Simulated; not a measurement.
# Cs2Gd2Hg2Se6, PBE: a self-consistent calculation at fixed positions

Program: an electronic-structure code (development build), plane waves with its own PAW datasets. The cell is strained, with displaced atoms. It was generated, and needn't be a real material.

## Input

Lengths are in Å, energies in eV and positions fractional. Keys for the starting density, mixing and convergence are left out.

```yaml
crystal:
  lattice:
    - [4.193825, -0.027302, -0.004281]
    - [2.147595, -7.819456, -0.009285]
    - [0.011126, -0.010003, -10.878689]
  atoms:
    - { symbol: Cs, position: [0.771126, 0.4757, 0.751224] }
    - { symbol: Cs, position: [0.295114, 0.491916, 0.249632] }
    - { symbol: Gd, position: [0.02275, 0.002251, 0.988196] }
    - { symbol: Gd, position: [0.942947, 0.025183, 0.459311] }
    - { symbol: Hg, position: [0.446134, 0.109545, 0.746502] }
    - { symbol: Hg, position: [0.548122, 0.888624, 0.26402] }
    - { symbol: Se, position: [0.365945, 0.205587, 0.922966] }
    - { symbol: Se, position: [0.549525, 0.723593, 0.449868] }
    - { symbol: Se, position: [0.578027, 0.745573, 0.030759] }
    - { symbol: Se, position: [0.360752, 0.188346, 0.533998] }
    - { symbol: Se, position: [0.970362, 0.89365, 0.737394] }
    - { symbol: Se, position: [0.972933, 0.151366, 0.252018] }
kpoints:
  mp_grid: { grid: [5, 3, 2], shift: [0.5, 0.0, 0.5] }
magnetization:
  spin_polarized: false
scf:
  occupations: { method: fermi_dirac }
  lower_state_search: "off"
hamiltonian:
  pseudopotentials: { kind: paw }
  xc: pbe
basis:
  ecutwfc: 420
```

## Result

- Free energy: -90441.9893 eV per cell, -7536.8324 eV per atom (its zero depends on the PAW datasets)
- Energy extrapolated to zero smearing: -90441.1484 eV per cell
- Valence electrons: 190
- k-points at the start of the run: 15
- Spin: not polarised

Electrons near each atom are the smooth valence density's integral over a sphere (radii in Å: Cs 1.40, Gd 1.40, Hg 1.40, Se 1.40). The spheres may overlap, only waves up to 11 Å⁻¹ are summed, and the values aren't ionic charges.

| Atom | Electrons |
|---|---|
| Cs 1 | 6.70 |
| Cs 2 | 6.71 |
| Gd 3 | 15.93 |
| Gd 4 | 16.10 |
| Hg 5 | 19.25 |
| Hg 6 | 18.66 |
| Se 7 | 15.84 |
| Se 8 | 15.06 |
| Se 9 | 15.00 |
| Se 10 | 15.37 |
| Se 11 | 15.12 |
| Se 12 | 15.14 |

Long-wave Fourier components of the smooth valence density, as its integral over the cell times exp(-iG·r), in electrons:

| h k l | d, Å | Re | Im |
|---|---|---|---|
| 0 0 1 | 10.879 | -3.91 | -0.34 |
| 0 1 0 | 7.805 | 73.4 | -5.46 |
| 0 1 1 | 6.347 | 16.6 | 6.65 |
| 0 1 -1 | 6.336 | -20.4 | -2.15 |
| 0 0 2 | 5.439 | -1.22 | 18.7 |
| 0 1 2 | 4.466 | 1.10 | 14.6 |
| 0 1 -2 | 4.459 | -5.27 | -2.34 |
| 1 1 0 | 4.063 | -15.4 | -14.3 |
| 1 0 0 | 4.037 | -19.5 | -2.63 |
| 0 2 0 | 3.903 | -6.58 | -22.4 |
| 1 1 1 | 3.809 | -29.5 | -13.0 |
| 1 1 -1 | 3.803 | 27.8 | 7.46 |
| 1 0 1 | 3.787 | 12.7 | -3.13 |
| 1 0 -1 | 3.783 | -8.05 | -3.36 |

This state isn't known to be the ground state.
